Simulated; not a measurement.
# N2H2, a composed functional: a self-consistent calculation at fixed positions

Program: an electronic-structure code (development build), plane waves with its own PAW datasets. The system is an isolated atom, molecule or cluster in a periodic box.

## Input

Lengths are in Å, energies in eV and positions fractional. Keys for the starting density, mixing and convergence are left out.

```yaml
crystal:
  lattice:
    - [9.965157, 0.0, 0.0]
    - [0.0, 10.371417, 0.0]
    - [0.0, 0.0, 10.214607]
  atoms:
    - { symbol: "N", position: [0.53445728, 0.500757823, 0.561793306], spin: 1.0 }
    - { symbol: "N", position: [0.436972371, 0.502616931, 0.467641451], spin: 1.0 }
    - { symbol: H, position: [0.576018153, 0.589694023, 0.566575454] }
    - { symbol: H, position: [0.423981847, 0.410305977, 0.433424546] }
kpoints:
  mp_grid: { grid: [1, 1, 1], shift: [0.0, 0.0, 0.0] }
magnetization:
  spin_polarized: true
scf:
  occupations: { method: gaussian, width: 0.094 }
hamiltonian:
  pseudopotentials: { kind: paw }
  xc: { exchange: { b88: 0.73, pbe: 0.27 }, correlation: pbe }
basis:
  ecutwfc: 420
```

## Result

- Free energy: -799.2523 eV per cell, -199.8131 eV per atom (its zero depends on the PAW datasets)
- Energy extrapolated to zero smearing: -799.2523 eV per cell
- Valence electrons: 12
- k-points at the start of the run: 1
- Spin: collinear, with every site's spin moment under 0.01 μB

Electrons near each atom are the smooth valence density's integral over a sphere (radii in Å: N 1.02, H 0.66). The spheres may overlap, only waves up to 11 Å⁻¹ are summed, and the values aren't ionic charges.

| Atom | Electrons |
|---|---|
| N 1 | 5.16 |
| N 2 | 5.15 |
| H 3 | 0.98 |
| H 4 | 0.95 |

Long-wave Fourier components of the smooth valence density, as its integral over the cell times exp(-iG·r), in electrons:

| h k l | d, Å | Re | Im |
|---|---|---|---|
| 0 1 0 | 10.371 | -11.3 | 0.10 |
| 0 0 1 | 10.215 | -10.9 | 0.88 |
| 1 0 0 | 9.965 | -10.8 | -0.85 |
| 0 1 1 | 7.278 | 10.0 | -0.94 |
| 0 1 -1 | 7.278 | 10.5 | 0.74 |
| 1 1 0 | 7.186 | 9.93 | 0.72 |
| 1 -1 0 | 7.186 | 10.4 | 0.90 |
| 1 0 1 | 7.133 | 8.73 | -0.02 |
| 1 0 -1 | 7.133 | 10.9 | 1.74 |
| 1 1 1 | 5.877 | -7.83 | 0.10 |
| 1 1 -1 | 5.877 | -10.2 | -1.57 |
| 1 -1 1 | 5.877 | -8.68 | -0.06 |
| 1 -1 -1 | 5.877 | -10.3 | -1.76 |
| 0 2 0 | 5.186 | 9.44 | -0.18 |

This state isn't known to be the ground state.
